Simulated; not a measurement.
# N4H8MnCl2, a composed functional: a self-consistent calculation at fixed positions

Program: an electronic-structure code (development build), plane waves with its own PAW datasets. The cell is a slab in vacuum. It was generated, and needn't be a real material.

## Input

Lengths are in Å, energies in eV and positions fractional. Keys for the starting density, mixing and convergence are left out.

```yaml
crystal:
  lattice:
    - [5.877059, 0.0, 0.0]
    - [-0.868178, -6.080008, 0.0]
    - [0.0, 0.0, 19.96571585]
  atoms:
    - { symbol: "N", position: [0.662158, 0.949149, 0.55680227] }
    - { symbol: "N", position: [0.764934, 0.839979, 0.51128664] }
    - { symbol: "N", position: [0.195898, 0.212524, 0.51568024] }
    - { symbol: "N", position: [0.065362, 0.340895, 0.55761401] }
    - { symbol: H, position: [0.607577, 0.061526, 0.52787186] }
    - { symbol: H, position: [0.924306, 0.76755, 0.53880715] }
    - { symbol: H, position: [0.245101, 0.110365, 0.54359242] }
    - { symbol: H, position: [0.957378, 0.419652, 0.52860939] }
    - { symbol: Mn, position: [0.006823, 0.017962, 0.43168622] }
    - { symbol: Cl, position: [0.699317, 0.294827, 0.42572979] }
    - { symbol: Cl, position: [0.272172, 0.736538, 0.43661927] }
    - { symbol: H, position: [0.516008, 0.847818, 0.57427021] }
    - { symbol: H, position: [0.687325, 0.694793, 0.49006519] }
    - { symbol: H, position: [0.335079, 0.362376, 0.49200034] }
    - { symbol: H, position: [0.18166, 0.498195, 0.56349108] }
kpoints:
  mp_grid: { grid: [3, 3, 1], shift: [0.5, 0.0, 0.0] }
magnetization:
  spin_polarized: false
scf:
  occupations: { method: methfessel_paxton, width: 0.0142 }
  lower_state_search: "off"
hamiltonian:
  pseudopotentials: { kind: paw }
  xc: { exchange: { rpbe: 0.7, b88: 0.3 }, correlation: lyp }
efield:
  axis: 3
  dipole_correction: true
  amplitude: 0.072
basis:
  ecutwfc: 420
```

## Result

- Free energy: -7742.1648 eV per cell, -516.1443 eV per atom (its zero depends on the PAW datasets)
- Energy extrapolated to zero smearing: -7742.1645 eV per cell
- Valence electrons: 57
- k-points at the start of the run: 5
- Spin: not polarised

Electrons near each atom are the smooth valence density's integral over a sphere (radii in Å: N 1.02, H 0.66, Mn 1.40, Cl 1.28). The spheres may overlap, only waves up to 11 Å⁻¹ are summed, and the values aren't ionic charges.

| Atom | Electrons |
|---|---|
| N 1 | 5.70 |
| N 2 | 5.51 |
| N 3 | 5.40 |
| N 4 | 5.37 |
| H 5 | 1.04 |
| H 6 | 0.71 |
| H 7 | 1.18 |
| H 8 | 0.96 |
| Mn 9 | 13.89 |
| Cl 10 | 6.15 |
| Cl 11 | 6.16 |
| H 12 | 0.93 |
| H 13 | 0.94 |
| H 14 | 0.65 |
| H 15 | 0.84 |

Long-wave Fourier components of the smooth valence density, as its integral over the cell times exp(-iG·r), in electrons:

| h k l | d, Å | Re | Im |
|---|---|---|---|
| 0 0 1 | 19.966 | -52.7 | -6.12 |
| 0 0 2 | 9.983 | 41.0 | 10.2 |
| 0 0 3 | 6.655 | -25.1 | -11.1 |
| 0 1 0 | 6.080 | 16.0 | -4.08 |
| 1 0 0 | 5.818 | 14.0 | 1.34 |
| 0 1 1 | 5.816 | -14.8 | 0.25 |
| 0 1 -1 | 5.816 | -14.9 | 6.99 |
| 1 0 1 | 5.586 | -13.3 | -4.45 |
| 1 0 -1 | 5.586 | -12.5 | 2.17 |
| 0 1 2 | 5.193 | 11.3 | 3.61 |
| 0 1 -2 | 5.193 | 11.8 | -8.38 |
| 1 0 2 | 5.027 | 10.7 | 6.54 |
| 1 0 -2 | 5.027 | 8.97 | -5.27 |
| 0 0 4 | 4.991 | 8.87 | 8.65 |

This state isn't known to be the ground state.
